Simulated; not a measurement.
# As2Cd2Ca, PBE: a self-consistent calculation at fixed positions

Program: an electronic-structure code (development build), plane waves with its own PAW datasets. The cell is strained, with displaced atoms. It was generated, and needn't be a real material.

## Input

Lengths are in Å, energies in eV and positions fractional. Keys for the starting density, mixing and convergence are left out.

```yaml
crystal:
  lattice:
    - [4.169349, 0.083469, -0.021058]
    - [-2.012388, 3.798031, -0.065204]
    - [-0.034453, -0.143072, 7.131522]
  atoms:
    - { symbol: As, position: [0.313184, 0.682301, 0.230352] }
    - { symbol: As, position: [0.676342, 0.360015, 0.737156] }
    - { symbol: Cd, position: [0.340806, 0.71127, 0.621069] }
    - { symbol: Cd, position: [0.627911, 0.346675, 0.366227] }
    - { symbol: Ca, position: [0.987352, 0.971582, 0.009602] }
kpoints:
  mp_grid: { grid: [5, 5, 3], shift: [0.5, 0.5, 0.0] }
magnetization:
  spin_polarized: false
scf:
  occupations: { method: fermi_dirac }
  lower_state_search: "off"
hamiltonian:
  pseudopotentials: { kind: paw }
  xc: pbe
basis:
  ecutwfc: 420
```

## Result

- Free energy: -28040.5321 eV per cell, -5608.1064 eV per atom (its zero depends on the PAW datasets)
- Energy extrapolated to zero smearing: -28040.5317 eV per cell
- Valence electrons: 80
- k-points at the start of the run: 38
- Spin: not polarised

Electrons near each atom are the smooth valence density's integral over a sphere (radii in Å: As 1.40, Cd 1.40, Ca 1.40). The spheres may overlap, only waves up to 11 Å⁻¹ are summed, and the values aren't ionic charges.

| Atom | Electrons |
|---|---|
| As 1 | 14.26 |
| As 2 | 14.23 |
| Cd 3 | 18.88 |
| Cd 4 | 18.88 |
| Ca 5 | 8.47 |

Long-wave Fourier components of the smooth valence density, as its integral over the cell times exp(-iG·r), in electrons:

| h k l | d, Å | Re | Im |
|---|---|---|---|
| 0 0 1 | 7.127 | -16.3 | -1.48 |
| 0 1 0 | 3.835 | -18.2 | 5.16 |
| 1 0 0 | 3.722 | -21.8 | -1.66 |
| 1 -1 0 | 3.604 | -19.1 | -6.47 |
| 0 0 2 | 3.564 | -16.5 | -5.42 |
| 0 1 -1 | 3.434 | 14.4 | -0.13 |
| 1 0 -1 | 3.337 | 21.6 | -0.72 |
| 0 1 1 | 3.323 | 13.6 | 1.66 |
| 1 0 1 | 3.263 | 14.5 | 1.36 |
| 1 -1 1 | 3.230 | 14.1 | 0.85 |
| 1 -1 -1 | 3.202 | 14.2 | 5.00 |
| 0 1 -2 | 2.664 | -7.96 | 4.21 |
| 1 0 -2 | 2.610 | 32.5 | -0.05 |
| 0 1 2 | 2.561 | 36.9 | -1.29 |

This state isn't known to be the ground state.
